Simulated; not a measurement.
# Ba2Au6NH3, r2SCAN: a self-consistent calculation at fixed positions

Program: an electronic-structure code (development build), plane waves with its own PAW datasets. The cell is a known structure type with other elements put in, at an estimated volume. It was generated, and needn't be a real material.

## Input

Lengths are in Å, energies in eV and positions fractional. Keys for the starting density, mixing and convergence are left out.

```yaml
crystal:
  lattice:
    - [3.877378, 6.715815, 0.0]
    - [-3.877378, 6.715815, 0.0]
    - [0.0, 0.0, 4.269613]
  atoms:
    - { symbol: Ba, position: [0.3333, 0.3334, 0.0] }
    - { symbol: Ba, position: [0.6667, 0.6666, 0.0] }
    - { symbol: Au, position: [0.1796, 0.0, 0.0] }
    - { symbol: Au, position: [0.0, 0.8204, 0.0] }
    - { symbol: Au, position: [0.8204, 0.1796, 0.0] }
    - { symbol: "N", position: [0.0, 0.0, 0.0] }
    - { symbol: Au, position: [0.4486, 0.5514, 0.5] }
    - { symbol: Au, position: [0.5514, 0.0, 0.5] }
    - { symbol: Au, position: [0.0, 0.4486, 0.5] }
    - { symbol: H, position: [0.308161, 0.691839, 0.5] }
    - { symbol: H, position: [0.691839, 0.0, 0.5] }
    - { symbol: H, position: [0.0, 0.308161, 0.5] }
kpoints:
  mp_grid: { grid: [3, 3, 4], shift: [0.0, 0.0, 0.0] }
magnetization:
  spin_polarized: false
scf:
  occupations: { method: fermi_dirac }
  lower_state_search: "off"
hamiltonian:
  pseudopotentials: { kind: paw }
  xc: r2scan
basis:
  ecutwfc: 500
```

## Result

- Free energy: -91294.2088 eV per cell, -7607.8507 eV per atom (its zero depends on the PAW datasets)
- Energy extrapolated to zero smearing: -91294.1093 eV per cell
- Valence electrons: 142
- k-points at the start of the run: 12
- Spin: not polarised

Electrons near each atom are the smooth valence density's integral over a sphere (radii in Å: Ba 1.40, Au 1.40, N 1.02, H 0.66). The spheres may overlap, only waves up to 11 Å⁻¹ are summed, and the values aren't ionic charges.

| Atom | Electrons |
|---|---|
| Ba 1 | 7.49 |
| Ba 2 | 7.49 |
| Au 3 | 19.74 |
| Au 4 | 19.74 |
| Au 5 | 19.74 |
| N 6 | 10.19 |
| Au 7 | 18.41 |
| Au 8 | 18.41 |
| Au 9 | 18.41 |
| H 10 | 1.74 |
| H 11 | 1.74 |
| H 12 | 1.74 |

Long-wave Fourier components of the smooth valence density, as its integral over the cell times exp(-iG·r), in electrons:

| h k l | d, Å | Re | Im |
|---|---|---|---|
| 0 1 0 | 6.716 | 13.3 | 0.00 |
| 1 1 0 | 6.716 | 13.3 | 0.00 |
| 1 0 0 | 6.716 | 13.3 | 0.00 |
| 0 0 1 | 4.270 | 12.6 | 0.00 |
| 1 2 0 | 3.877 | 0.21 | 4.96 |
| 1 -1 0 | 3.877 | 0.21 | 4.96 |
| 2 1 0 | 3.877 | 0.21 | -4.96 |
| 0 1 1 | 3.603 | 35.7 | 0.00 |
| 0 1 -1 | 3.603 | 35.7 | 0.00 |
| 1 0 1 | 3.603 | 35.7 | 0.00 |
| 1 0 -1 | 3.603 | 35.7 | 0.00 |
| 1 1 1 | 3.603 | 35.7 | 0.00 |
| 1 1 -1 | 3.603 | 35.7 | 0.00 |
| 0 2 0 | 3.358 | 28.8 | 0.00 |

This state isn't known to be the ground state.
